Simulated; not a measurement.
# I4Tl2Pd2, a composed functional: a self-consistent calculation at fixed positions

Program: an electronic-structure code (development build), plane waves with its own PAW datasets. The cell is a known structure type with other elements put in, at an estimated volume. It was generated, and needn't be a real material.

## Input

Lengths are in Å, energies in eV and positions fractional. Keys for the starting density, mixing and convergence are left out.

```yaml
crystal:
  lattice:
    - [-4.140086, 4.140086, 3.802525]
    - [4.140086, -4.140086, 3.802525]
    - [4.140086, 4.140086, -3.802525]
  atoms:
    - { symbol: I, position: [0.682, 0.182, 0.864] }
    - { symbol: I, position: [0.182, 0.318, 0.5] }
    - { symbol: I, position: [0.318, 0.818, 0.136] }
    - { symbol: I, position: [0.818, 0.682, 0.5] }
    - { symbol: Tl, position: [0.25, 0.25, 0.0] }
    - { symbol: Tl, position: [0.75, 0.75, 0.0] }
    - { symbol: Pd, position: [0.25, 0.75, 0.5] }
    - { symbol: Pd, position: [0.75, 0.25, 0.5] }
kpoints:
  mp_grid: { grid: [2, 2, 2], shift: [0, 0, 0] }
magnetization:
  spin_polarized: false
scf:
  occupations: { method: fermi_dirac, width: 0.0164 }
hamiltonian:
  pseudopotentials: { kind: paw }
  xc:
    exchange: pbe
    correlation: pbe
    exx: { coeff: 0.449, omega: 0.214 }
basis:
  ecutwfc: 420
```

## Result

The hybrid ran on the mesh above. Its free energy and density were then corrected to a 3×3×3 mesh, by adding the change that a PBE run showed between the two meshes.

- Free energy: -66942.5328 eV per cell, -8367.8166 eV per atom (its zero depends on the PAW datasets)
- Valence electrons: 130
- k-points at the start of the run: 4
- Spin: not polarised

Electrons near each atom are the smooth valence density's integral over a sphere (radii in Å: I 1.40, Tl 1.40, Pd 1.40). The spheres may overlap, only waves up to 11 Å⁻¹ are summed, and the values aren't ionic charges.

| Atom | Electrons |
|---|---|
| I 1 | 15.06 |
| I 2 | 15.06 |
| I 3 | 15.06 |
| I 4 | 15.06 |
| Tl 5 | 11.12 |
| Tl 6 | 11.12 |
| Pd 7 | 17.09 |
| Pd 8 | 17.09 |

Long-wave Fourier components of the smooth valence density, as its integral over the cell times exp(-iG·r), in electrons:

| h k l | d, Å | Re | Im |
|---|---|---|---|
| 0 0 1 | 5.855 | -20.6 | 0.00 |
| 1 -1 0 | 5.855 | -20.6 | 0.00 |
| 1 -1 1 | 4.140 | 13.1 | 0.00 |
| 1 -1 -1 | 4.140 | 13.1 | 0.00 |
| 1 1 -1 | 3.803 | 3.78 | 0.00 |
| 0 1 1 | 3.329 | 30.2 | 0.00 |
| 0 1 -2 | 3.329 | -30.2 | 0.00 |
| 1 0 1 | 3.329 | -30.2 | 0.00 |
| 1 0 -2 | 3.329 | 30.2 | 0.00 |
| 1 -2 0 | 3.329 | -30.2 | 0.00 |
| 1 -2 1 | 3.329 | 30.2 | 0.00 |
| 2 -1 0 | 3.329 | 30.2 | 0.00 |
| 2 -1 -1 | 3.329 | -30.2 | 0.00 |
| 0 2 -1 | 3.189 | 2.56 | 0.00 |

This state isn't known to be the ground state.
